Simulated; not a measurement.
# HgSe4Cd, a composed functional: a self-consistent calculation at fixed positions

Program: an electronic-structure code (development build), plane waves with its own PAW datasets. The cell is a known structure type with other elements put in, then strained and with its atoms displaced. It was generated, and needn't be a real material.

## Input

Lengths are in Å, energies in eV and positions fractional. Keys for the starting density, mixing and convergence are left out.

```yaml
crystal:
  lattice:
    - [-0.015207, 0.004197, 4.504854]
    - [5.904549, -5.934844, 2.226703]
    - [5.966666, 5.981753, -2.267022]
  atoms:
    - { symbol: Hg, position: [0.029978, 0.036866, 0.048217] }
    - { symbol: Se, position: [0.415647, 0.008829, 0.292926] }
    - { symbol: Se, position: [0.587892, 0.296516, 0.957427] }
    - { symbol: Se, position: [0.197125, 0.983939, 0.716919] }
    - { symbol: Se, position: [0.845519, 0.719019, 0.013638] }
    - { symbol: Cd, position: [0.749139, 0.504555, 0.473413] }
kpoints:
  mp_grid: { grid: [4, 2, 2], shift: [0.5, 0.5, 0.5] }
magnetization:
  spin_polarized: false
scf:
  occupations: { method: fermi_dirac, width: 0.0563 }
  lower_state_search: "off"
hamiltonian:
  pseudopotentials: { kind: paw }
  xc: { exchange: r2scan, correlation: pbesol }
basis:
  ecutwfc: 500
```

## Result

- Free energy: -44046.1410 eV per cell, -7341.0235 eV per atom (its zero depends on the PAW datasets)
- Energy extrapolated to zero smearing: -44046.0428 eV per cell
- Valence electrons: 104
- k-points at the start of the run: 8
- Spin: not polarised

Electrons near each atom are the smooth valence density's integral over a sphere (radii in Å: Hg 1.40, Se 1.40, Cd 1.40). The spheres may overlap, only waves up to 11 Å⁻¹ are summed, and the values aren't ionic charges.

| Atom | Electrons |
|---|---|
| Hg 1 | 18.56 |
| Se 2 | 14.81 |
| Se 3 | 14.65 |
| Se 4 | 14.51 |
| Se 5 | 14.52 |
| Cd 6 | 18.48 |

Long-wave Fourier components of the smooth valence density, as its integral over the cell times exp(-iG·r), in electrons:

| h k l | d, Å | Re | Im |
|---|---|---|---|
| 0 0 1 | 8.445 | 21.8 | -5.74 |
| 0 1 0 | 8.378 | 22.3 | -2.70 |
| 0 1 -1 | 5.960 | 18.5 | -0.79 |
| 0 1 1 | 5.935 | 21.6 | -6.51 |
| 0 0 2 | 4.222 | 28.6 | 2.28 |
| 1 0 -1 | 4.221 | 6.80 | -4.02 |
| 1 0 0 | 4.217 | 4.35 | 11.8 |
| 1 1 -1 | 4.211 | 13.9 | 11.3 |
| 1 1 0 | 4.202 | 5.44 | -26.2 |
| 0 2 0 | 4.189 | 32.3 | -4.38 |
| 0 1 -2 | 3.777 | -36.7 | 12.0 |
| 0 1 2 | 3.764 | -23.0 | -14.2 |
| 0 2 -1 | 3.759 | -21.5 | 4.53 |
| 0 2 1 | 3.747 | -37.4 | -11.8 |

This state isn't known to be the ground state.
